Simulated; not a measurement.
# B4Er2, PBE: a self-consistent calculation at fixed positions

Program: an electronic-structure code (development build), plane waves with its own PAW datasets. The cell matches entry 1510664 of the Crystallography Open Database, at 1.029 times its volume per atom.

## Input

Lengths are in Å, energies in eV and positions fractional. Keys for the starting density, mixing and convergence are left out.

```yaml
crystal:
  lattice:
    - [6.5847612, 0.0, 0.0]
    - [-1.6461903, 2.85128298, 0.0]
    - [0.0, 0.0, 3.81548232]
  atoms:
    - { symbol: B, position: [0.16665, 0.6667, 0.5] }
    - { symbol: B, position: [0.66665, 0.6667, 0.5] }
    - { symbol: B, position: [0.3333, 0.3333, 0.5] }
    - { symbol: B, position: [0.8333, 0.3333, 0.5] }
    - { symbol: Er, position: [0.0, 0.0, 0.0] }
    - { symbol: Er, position: [0.5, 0.0, 0.0] }
  symmetry: { detect: false, time_reversal: true }
kpoints:
  mp_grid: { grid: [3, 6, 5], shift: [0.5, 0.0, 0.0] }
magnetization:
  spin_polarized: true
scf:
  occupations: { method: cold, width: 0.0126 }
  lower_state_search: "off"
hamiltonian:
  pseudopotentials: { kind: paw }
  xc: pbe
basis:
  ecutwfc: 420
```

## Result

- Free energy: -24800.9870 eV per cell, -4133.4978 eV per atom (its zero depends on the PAW datasets)
- Energy extrapolated to zero smearing: -24800.9869 eV per cell
- Valence electrons: 56
- k-points at the start of the run: 46
- Spin: collinear
- Total spin moment of the cell: about 5.7 μB

Electrons near each atom are the smooth valence density's integral over a sphere (radii in Å: B 1.15, Er 1.40). The spheres may overlap, only waves up to 11 Å⁻¹ are summed, and the values aren't ionic charges. The spin moments are the program's own, from other spheres that don't overlap.

| Atom | Electrons | Spin moment, μB |
|---|---|---|
| B 1 | 2.95 | 0.01 |
| B 2 | 2.95 | 0.01 |
| B 3 | 2.95 | 0.01 |
| B 4 | 2.95 | 0.01 |
| Er 5 | 20.12 | 2.79 |
| Er 6 | 20.12 | 2.79 |

Long-wave Fourier components of the smooth valence density, as its integral over the cell times exp(-iG·r), in electrons:

| h k l | d, Å | Re | Im |
|---|---|---|---|
| 0 0 1 | 3.816 | 25.6 | 0.00 |
| 2 0 0 | 2.851 | 25.2 | 0.00 |
| 2 -1 0 | 2.851 | 25.2 | 0.00 |
| 0 1 0 | 2.851 | 25.2 | 0.00 |
| 2 0 1 | 2.284 | 24.8 | 0.00 |
| 2 0 -1 | 2.284 | 24.8 | 0.00 |
| 2 -1 1 | 2.284 | 24.8 | 0.00 |
| 2 -1 -1 | 2.284 | 24.8 | 0.00 |
| 0 1 1 | 2.284 | 24.8 | 0.00 |
| 0 1 -1 | 2.284 | 24.8 | 0.00 |
| 0 0 2 | 1.908 | 20.5 | 0.00 |
| 4 -1 0 | 1.646 | 15.9 | 0.00 |
| 2 1 0 | 1.646 | 15.9 | 0.00 |
| 2 -2 0 | 1.646 | 15.9 | 0.00 |

This state isn't known to be the ground state. An open f shell has many self-consistent states, and a run often ends in a higher one.
